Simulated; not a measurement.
# Ce4Si2Zn10, PBE: a self-consistent calculation at fixed positions

Program: an electronic-structure code (development build), plane waves with its own PAW datasets. The cell is a known structure type with other elements put in, then strained and with its atoms displaced. It was generated, and needn't be a real material.

## Input

Lengths are in Å, energies in eV and positions fractional. Keys for the starting density, mixing and convergence are left out.

```yaml
crystal:
  lattice:
    - [4.590387, 0.137837, 0.071238]
    - [2.040645, -7.978822, 0.186251]
    - [-0.143972, 0.164846, -8.996916]
  atoms:
    - { symbol: Ce, position: [0.805698, 0.41727, 0.743262] }
    - { symbol: Ce, position: [0.177789, 0.585053, 0.242995] }
    - { symbol: Ce, position: [0.994225, 0.008701, 0.001509] }
    - { symbol: Ce, position: [0.01523, 0.00018, 0.491703] }
    - { symbol: Si, position: [0.395148, 0.121939, 0.757021] }
    - { symbol: Si, position: [0.529832, 0.902689, 0.2423] }
    - { symbol: Zn, position: [0.210911, 0.615578, 0.882527] }
    - { symbol: Zn, position: [0.815402, 0.365873, 0.372862] }
    - { symbol: Zn, position: [0.8585, 0.371546, 0.126775] }
    - { symbol: Zn, position: [0.150317, 0.654548, 0.604882] }
    - { symbol: Zn, position: [0.330803, 0.334028, 0.965115] }
    - { symbol: Zn, position: [0.655031, 0.688227, 0.497508] }
    - { symbol: Zn, position: [0.674451, 0.669679, 0.046753] }
    - { symbol: Zn, position: [0.317007, 0.310855, 0.480106] }
    - { symbol: Zn, position: [0.595284, 0.787264, 0.765194] }
    - { symbol: Zn, position: [0.37633, 0.214457, 0.242461] }
kpoints:
  mp_grid: { grid: [4, 3, 2], shift: [0.0, 0.0, 0.0] }
magnetization:
  spin_polarized: false
scf:
  occupations: { method: fermi_dirac }
  lower_state_search: "off"
hamiltonian:
  pseudopotentials: { kind: paw }
  xc: pbe
basis:
  ecutwfc: 420
```

## Result

- Free energy: -60768.2110 eV per cell, -3798.0132 eV per atom (its zero depends on the PAW datasets)
- Energy extrapolated to zero smearing: -60767.7258 eV per cell
- Valence electrons: 176
- k-points at the start of the run: 14
- Spin: not polarised

Electrons near each atom are the smooth valence density's integral over a sphere (radii in Å: Ce 1.40, Si 1.40, Zn 1.40). The spheres may overlap, only waves up to 11 Å⁻¹ are summed, and the values aren't ionic charges.

| Atom | Electrons |
|---|---|
| Ce 1 | 9.32 |
| Ce 2 | 9.39 |
| Ce 3 | 9.22 |
| Ce 4 | 9.26 |
| Si 5 | 3.11 |
| Si 6 | 3.16 |
| Zn 7 | 11.41 |
| Zn 8 | 11.52 |
| Zn 9 | 11.59 |
| Zn 10 | 11.38 |
| Zn 11 | 11.42 |
| Zn 12 | 11.34 |
| Zn 13 | 11.36 |
| Zn 14 | 11.41 |
| Zn 15 | 11.22 |
| Zn 16 | 11.44 |

Long-wave Fourier components of the smooth valence density, as its integral over the cell times exp(-iG·r), in electrons:

| h k l | d, Å | Re | Im |
|---|---|---|---|
| 0 0 1 | 8.989 | 0.76 | -4.81 |
| 0 1 0 | 8.032 | -36.8 | -0.53 |
| 0 1 -1 | 6.107 | 22.9 | -2.71 |
| 0 1 1 | 5.878 | -29.0 | 0.13 |
| 0 0 2 | 4.494 | 15.6 | 2.05 |
| 1 0 0 | 4.481 | 0.72 | -4.15 |
| 1 1 0 | 4.335 | -13.4 | -4.32 |
| 1 0 -1 | 4.045 | -5.04 | 2.58 |
| 0 2 0 | 4.016 | -24.1 | 0.00 |
| 0 1 -2 | 3.988 | -9.00 | 3.00 |
| 1 0 1 | 3.976 | 1.45 | -3.38 |
| 1 1 -1 | 3.970 | 3.52 | -2.82 |
| 0 1 2 | 3.859 | 9.11 | 2.20 |
| 1 1 1 | 3.842 | -4.67 | 4.45 |

This state isn't known to be the ground state.
